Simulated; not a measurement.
# Cl6Y4K2, r2SCAN: a self-consistent calculation at fixed positions

Program: an electronic-structure code (development build), plane waves with its own PAW datasets. The cell is disordered. It was generated, and needn't be a real material.

## Input

Lengths are in Å, energies in eV and positions fractional. Keys for the starting density, mixing and convergence are left out.

```yaml
crystal:
  lattice:
    - [6.53575, 0.458223, -3.181243]
    - [0.911162, 8.809198, -1.122014]
    - [0.624581, 0.052209, 5.257672]
  atoms:
    - { symbol: Cl, position: [0.604048, 0.731128, 0.838878] }
    - { symbol: Cl, position: [0.083832, 0.119985, 0.773253] }
    - { symbol: Cl, position: [0.56729, 0.494145, 0.939342] }
    - { symbol: Cl, position: [0.209996, 0.947177, 0.482798] }
    - { symbol: Cl, position: [0.241614, 0.771003, 0.798781] }
    - { symbol: Cl, position: [0.099183, 0.177734, 0.220617] }
    - { symbol: "Y", position: [0.475373, 0.962031, 0.193651] }
    - { symbol: "Y", position: [0.902407, 0.92374, 0.980381] }
    - { symbol: K, position: [0.349934, 0.62446, 0.31909] }
    - { symbol: K, position: [0.882138, 0.668748, 0.427671] }
    - { symbol: "Y", position: [0.758947, 0.309567, 0.403009] }
    - { symbol: "Y", position: [0.485949, 0.198117, 0.740641] }
kpoints:
  mp_grid: { grid: [3, 2, 4], shift: [0.5, 0.5, 0.5] }
magnetization:
  spin_polarized: false
scf:
  occupations: { method: fermi_dirac }
  lower_state_search: "off"
hamiltonian:
  pseudopotentials: { kind: paw }
  xc: r2scan
basis:
  ecutwfc: 500
```

## Result

- Free energy: -25030.7239 eV per cell, -2085.8937 eV per atom (its zero depends on the PAW datasets)
- Energy extrapolated to zero smearing: -25030.5736 eV per cell
- Valence electrons: 104
- k-points at the start of the run: 12
- Spin: not polarised

Electrons near each atom are the smooth valence density's integral over a sphere (radii in Å: Cl 1.28, Y 1.40, K 1.40). The spheres may overlap, only waves up to 11 Å⁻¹ are summed, and the values aren't ionic charges.

| Atom | Electrons |
|---|---|
| Cl 1 | 6.38 |
| Cl 2 | 6.43 |
| Cl 3 | 6.34 |
| Cl 4 | 6.50 |
| Cl 5 | 6.42 |
| Cl 6 | 6.39 |
| Y 7 | 8.80 |
| Y 8 | 8.77 |
| K 9 | 7.92 |
| K 10 | 7.90 |
| Y 11 | 8.76 |
| Y 12 | 8.82 |

Long-wave Fourier components of the smooth valence density, as its integral over the cell times exp(-iG·r), in electrons:

| h k l | d, Å | Re | Im |
|---|---|---|---|
| 0 1 0 | 8.725 | 15.5 | 5.63 |
| 1 0 0 | 6.762 | -7.43 | -1.24 |
| 1 1 0 | 5.903 | 13.0 | -11.6 |
| 0 0 1 | 5.000 | 0.55 | -1.21 |
| 1 -1 0 | 4.920 | 3.87 | -9.18 |
| 1 0 -1 | 4.807 | -6.63 | 5.76 |
| 1 1 -1 | 4.546 | 6.19 | 0.38 |
| 0 1 -1 | 4.410 | 6.22 | 1.15 |
| 0 2 0 | 4.362 | -7.49 | -7.80 |
| 0 1 1 | 4.269 | 7.51 | 6.45 |
| 1 2 0 | 4.022 | -11.2 | -3.51 |
| 1 -1 -1 | 3.939 | 6.88 | 1.04 |
| 1 2 -1 | 3.541 | 7.54 | -4.44 |
| 1 0 1 | 3.525 | -4.09 | -0.96 |

This state isn't known to be the ground state.
